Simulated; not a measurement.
# ZrZn3, a composed functional: a self-consistent calculation at fixed positions

Program: an electronic-structure code (development build), plane waves with its own PAW datasets. The cell is a known structure type with other elements put in, at an estimated volume, with no exact symmetry. It was generated, and needn't be a real material.

## Input

Lengths are in Å, energies in eV and positions fractional. Keys for the starting density, mixing and convergence are left out.

```yaml
crystal:
  lattice:
    - [-0.05645904, 3.19701155, 3.17222145]
    - [3.17375899, 0.00962717, 3.10613524]
    - [3.20801289, 3.16517823, -0.02462572]
  atoms:
    - { symbol: Zr, position: [0.938457, 0.9617, 0.012186] }
    - { symbol: Zn, position: [0.484658, 0.531304, 0.441662] }
    - { symbol: Zn, position: [0.267138, 0.199205, 0.232902] }
    - { symbol: Zn, position: [0.752423, 0.724423, 0.729207] }
kpoints:
  mp_grid: { grid: [5, 5, 5], shift: [0.0, 0.5, 0.5] }
magnetization:
  spin_polarized: false
scf:
  occupations: { method: fermi_dirac }
  lower_state_search: "off"
hamiltonian:
  pseudopotentials: { kind: paw }
  xc: { exchange: { rpw86: 0.47, rpbe: 0.53 }, correlation: pbe }
basis:
  ecutwfc: 420
```

## Result

- Free energy: -14212.8963 eV per cell, -3553.2241 eV per atom (its zero depends on the PAW datasets)
- Energy extrapolated to zero smearing: -14212.8787 eV per cell
- Valence electrons: 48
- k-points at the start of the run: 63
- Spin: not polarised

Electrons near each atom are the smooth valence density's integral over a sphere (radii in Å: Zr 1.40, Zn 1.40). The spheres may overlap, only waves up to 11 Å⁻¹ are summed, and the values aren't ionic charges.

| Atom | Electrons |
|---|---|
| Zr 1 | 10.17 |
| Zn 2 | 11.36 |
| Zn 3 | 11.55 |
| Zn 4 | 11.53 |

Long-wave Fourier components of the smooth valence density, as its integral over the cell times exp(-iG·r), in electrons:

| h k l | d, Å | Re | Im |
|---|---|---|---|
| 1 0 0 | 3.733 | -3.40 | 1.99 |
| 0 0 1 | 3.684 | -1.66 | -3.97 |
| 1 1 1 | 3.647 | -3.22 | 1.25 |
| 0 1 0 | 3.631 | -0.69 | 3.90 |
| 0 1 1 | 3.218 | -1.43 | -3.65 |
| 1 0 1 | 3.176 | -3.58 | 4.83 |
| 1 1 0 | 3.150 | -3.44 | -0.23 |
| 1 0 -1 | 2.284 | 24.2 | -2.67 |
| 1 -1 0 | 2.268 | 23.9 | -1.53 |
| 1 1 2 | 2.253 | 21.8 | 11.5 |
| 2 1 1 | 2.251 | 22.3 | 8.81 |
| 0 1 -1 | 2.222 | 23.1 | -0.85 |
| 1 2 1 | 2.220 | 21.3 | 10.2 |
| 1 -1 -1 | 1.956 | -1.94 | 0.51 |

This state isn't known to be the ground state.
